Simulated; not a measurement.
# KSe4Zn6, PBE: a self-consistent calculation at fixed positions

Program: an electronic-structure code (development build), plane waves with its own PAW datasets. The cell is a known structure type with other elements put in, then strained and with its atoms displaced. It was generated, and needn't be a real material.

## Input

Lengths are in Å, energies in eV and positions fractional. Keys for the starting density, mixing and convergence are left out.

```yaml
crystal:
  lattice:
    - [4.785379, 0.047931, -0.070057]
    - [0.047931, 4.798992, -0.068617]
    - [-0.139722, -0.136849, 9.419375]
  atoms:
    - { symbol: K, position: [0.01954, 0.018428, 0.99467] }
    - { symbol: Se, position: [0.010699, 0.51736, 0.500892] }
    - { symbol: Se, position: [0.52778, 0.988806, 0.490786] }
    - { symbol: Se, position: [0.522354, 0.511895, 0.225945] }
    - { symbol: Se, position: [0.511963, 0.47182, 0.753056] }
    - { symbol: Zn, position: [0.484101, 0.537892, 0.012764] }
    - { symbol: Zn, position: [0.496918, 0.976124, 0.225717] }
    - { symbol: Zn, position: [0.022121, 0.563196, 0.243399] }
    - { symbol: Zn, position: [0.495652, 0.958964, 0.765322] }
    - { symbol: Zn, position: [0.008213, 0.518239, 0.733157] }
    - { symbol: Zn, position: [0.014121, 0.02172, 0.500502] }
kpoints:
  mp_grid: { grid: [4, 4, 2], shift: [0.0, 0.5, 0.5] }
magnetization:
  spin_polarized: false
scf:
  occupations: { method: fermi_dirac }
  lower_state_search: "off"
hamiltonian:
  pseudopotentials: { kind: paw }
  xc: pbe
basis:
  ecutwfc: 420
```

## Result

- Free energy: -43323.8572 eV per cell, -3938.5325 eV per atom (its zero depends on the PAW datasets)
- Energy extrapolated to zero smearing: -43323.7559 eV per cell
- Valence electrons: 145
- k-points at the start of the run: 16
- Spin: not polarised

Electrons near each atom are the smooth valence density's integral over a sphere (radii in Å: K 1.40, Se 1.40, Zn 1.40). The spheres may overlap, only waves up to 11 Å⁻¹ are summed, and the values aren't ionic charges.

| Atom | Electrons |
|---|---|
| K 1 | 7.92 |
| Se 2 | 15.36 |
| Se 3 | 15.20 |
| Se 4 | 15.60 |
| Se 5 | 15.22 |
| Zn 6 | 11.66 |
| Zn 7 | 11.47 |
| Zn 8 | 11.38 |
| Zn 9 | 11.36 |
| Zn 10 | 11.57 |
| Zn 11 | 11.50 |

Long-wave Fourier components of the smooth valence density, as its integral over the cell times exp(-iG·r), in electrons:

| h k l | d, Å | Re | Im |
|---|---|---|---|
| 0 0 1 | 9.414 | -17.7 | -1.21 |
| 0 1 0 | 4.797 | -19.2 | 10.6 |
| 1 0 0 | 4.783 | -20.0 | -0.83 |
| 0 0 2 | 4.707 | -12.0 | -7.37 |
| 0 1 -1 | 4.324 | -17.1 | 1.81 |
| 1 0 -1 | 4.315 | -18.7 | -3.67 |
| 0 1 1 | 4.226 | -6.75 | 0.62 |
| 1 0 1 | 4.215 | -18.3 | -0.49 |
| 1 1 0 | 3.420 | -11.2 | -0.54 |
| 0 1 -2 | 3.408 | 27.2 | -12.2 |
| 1 0 -2 | 3.405 | 28.4 | -3.06 |
| 1 -1 0 | 3.355 | -12.4 | 2.35 |
| 0 1 2 | 3.313 | 29.0 | 3.27 |
| 1 0 2 | 3.307 | 27.7 | 0.17 |

This state isn't known to be the ground state.
